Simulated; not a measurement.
# SnLuPd6Ce2In2, PBE: a self-consistent calculation at fixed positions

Program: an electronic-structure code (development build), plane waves with its own PAW datasets. The cell is a stack of two films. It was generated, and needn't be a real material.

## Input

Lengths are in Å, energies in eV and positions fractional. Keys for the starting density, mixing and convergence are left out.

```yaml
crystal:
  lattice:
    - [4.637136, 0.020557, 0.011916]
    - [2.33637, 4.098792, -0.036738]
    - [0.034711, -0.143612, 13.356143]
  atoms:
    - { symbol: Sn, position: [0.291897, 0.683514, 0.050267] }
    - { symbol: Lu, position: [0.021948, 0.38057, 0.207226] }
    - { symbol: Pd, position: [0.378487, 0.633585, 0.267941] }
    - { symbol: Pd, position: [0.597956, 0.039027, 0.101766] }
    - { symbol: Pd, position: [0.679095, 0.842703, 0.802687] }
    - { symbol: Pd, position: [0.004315, 0.223596, 0.476323] }
    - { symbol: Pd, position: [0.665576, 0.899573, 0.371006] }
    - { symbol: Pd, position: [0.065894, 0.189033, 0.697065] }
    - { symbol: Ce, position: [0.646268, 0.859732, 0.59439] }
    - { symbol: Ce, position: [0.028618, 0.221346, 0.932381] }
    - { symbol: In, position: [0.283663, 0.553737, 0.424908] }
    - { symbol: In, position: [0.345815, 0.531969, 0.742941] }
kpoints:
  mp_grid: { grid: [5, 5, 2], shift: [0.5, 0.0, 0.0] }
magnetization:
  spin_polarized: false
scf:
  occupations: { method: fermi_dirac }
  lower_state_search: "off"
hamiltonian:
  pseudopotentials: { kind: paw }
  xc: pbe
basis:
  ecutwfc: 420
```

## Result

- Free energy: -86946.1625 eV per cell, -7245.5135 eV per atom (its zero depends on the PAW datasets)
- Energy extrapolated to zero smearing: -86945.9104 eV per cell
- Valence electrons: 197
- k-points at the start of the run: 26
- Spin: not polarised

Electrons near each atom are the smooth valence density's integral over a sphere (radii in Å: Sn 1.40, Lu 1.40, Pd 1.40, Ce 1.40, In 1.40). The spheres may overlap, only waves up to 11 Å⁻¹ are summed, and the values aren't ionic charges.

| Atom | Electrons |
|---|---|
| Sn 1 | 12.48 |
| Lu 2 | 22.92 |
| Pd 3 | 17.65 |
| Pd 4 | 17.30 |
| Pd 5 | 17.34 |
| Pd 6 | 17.29 |
| Pd 7 | 17.31 |
| Pd 8 | 17.41 |
| Ce 9 | 9.41 |
| Ce 10 | 9.36 |
| In 11 | 11.95 |
| In 12 | 11.62 |

Long-wave Fourier components of the smooth valence density, as its integral over the cell times exp(-iG·r), in electrons:

| h k l | d, Å | Re | Im |
|---|---|---|---|
| 0 0 1 | 13.354 | -8.88 | -19.9 |
| 0 0 2 | 6.677 | -26.5 | -3.29 |
| 0 0 3 | 4.451 | -7.21 | -31.3 |
| 0 1 0 | 4.088 | -0.10 | -0.48 |
| 1 1 0 | 4.049 | -21.9 | -12.7 |
| 1 0 0 | 4.018 | 4.33 | -8.07 |
| 0 1 -1 | 3.932 | -1.84 | -13.5 |
| 0 1 1 | 3.886 | 3.44 | 21.8 |
| 1 1 -1 | 3.881 | -8.17 | 8.10 |
| 1 1 1 | 3.868 | 7.57 | 8.81 |
| 1 0 1 | 3.864 | -16.2 | 2.84 |
| 1 0 -1 | 3.832 | -2.01 | -5.56 |
| 0 1 -2 | 3.520 | 37.2 | -5.69 |
| 1 1 -2 | 3.471 | 18.8 | 2.23 |

This state isn't known to be the ground state.
